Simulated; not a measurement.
# Li2Ta2O6, PBE: a self-consistent calculation at fixed positions

Program: an electronic-structure code (development build), plane waves with its own PAW datasets. The cell matches entry 2101846 of the Crystallography Open Database, at 1.023 times its volume per atom.

## Input

Lengths are in Å, energies in eV and positions fractional. Keys for the starting density, mixing and convergence are left out.

```yaml
crystal:
  lattice:
    - [2.596978, 4.498093, 0.0]
    - [-2.596978, 4.498093, 0.0]
    - [0.0, -2.998729, 4.629947]
  atoms:
    - { symbol: Li, position: [0.2808, 0.2808, 0.8424] }
    - { symbol: Li, position: [0.7808, 0.7808, 0.3424] }
    - { symbol: Ta, position: [0.0009, 0.0009, 0.0027] }
    - { symbol: Ta, position: [0.5009, 0.5009, 0.5027] }
    - { symbol: O, position: [0.11927, 0.3637, 0.2094] }
    - { symbol: O, position: [0.72643, 0.11927, 0.2094] }
    - { symbol: O, position: [0.3637, 0.72643, 0.2094] }
    - { symbol: O, position: [0.22643, 0.8637, 0.7094] }
    - { symbol: O, position: [0.8637, 0.61927, 0.7094] }
    - { symbol: O, position: [0.61927, 0.22643, 0.7094] }
kpoints:
  mp_grid: { grid: [4, 4, 4], shift: [0.0, 0.0, 0.0] }
magnetization:
  spin_polarized: false
scf:
  occupations: { method: fermi_dirac }
  lower_state_search: "off"
hamiltonian:
  pseudopotentials: { kind: paw }
  xc: pbe
basis:
  ecutwfc: 420
```

## Result

- Free energy: -23690.7708 eV per cell, -2369.0771 eV per atom (its zero depends on the PAW datasets)
- Energy extrapolated to zero smearing: -23690.7708 eV per cell
- Valence electrons: 68
- k-points at the start of the run: 13
- Spin: not polarised

Electrons near each atom are the smooth valence density's integral over a sphere (radii in Å: Li 1.40, Ta 1.40, O 0.95). The spheres may overlap, only waves up to 11 Å⁻¹ are summed, and the values aren't ionic charges.

| Atom | Electrons |
|---|---|
| Li 1 | 3.17 |
| Li 2 | 3.17 |
| Ta 3 | 11.83 |
| Ta 4 | 11.83 |
| O 5 | 5.79 |
| O 6 | 5.79 |
| O 7 | 5.79 |
| O 8 | 5.79 |
| O 9 | 5.79 |
| O 10 | 5.79 |

Long-wave Fourier components of the smooth valence density, as its integral over the cell times exp(-iG·r), in electrons:

| h k l | d, Å | Re | Im |
|---|---|---|---|
| 0 1 -1 | 3.775 | 16.2 | -3.20 |
| 1 0 -1 | 3.775 | 16.2 | -3.20 |
| 1 1 0 | 3.775 | 16.2 | 3.20 |
| 0 1 1 | 2.749 | 10.2 | -3.20 |
| 1 0 1 | 2.749 | 10.2 | -3.20 |
| 1 1 -2 | 2.749 | 10.2 | 3.20 |
| 1 2 -1 | 2.597 | 2.79 | 0.00 |
| 1 -1 0 | 2.597 | 2.79 | 0.00 |
| 2 1 -1 | 2.597 | 2.79 | 0.00 |
| 0 0 2 | 2.315 | -11.3 | -8.03 |
| 1 2 0 | 2.265 | 16.4 | 4.32 |
| 1 2 -2 | 2.265 | -16.4 | 4.32 |
| 1 -1 1 | 2.265 | 16.4 | 4.32 |
| 1 -1 -1 | 2.265 | -16.4 | 4.32 |

This state isn't known to be the ground state.
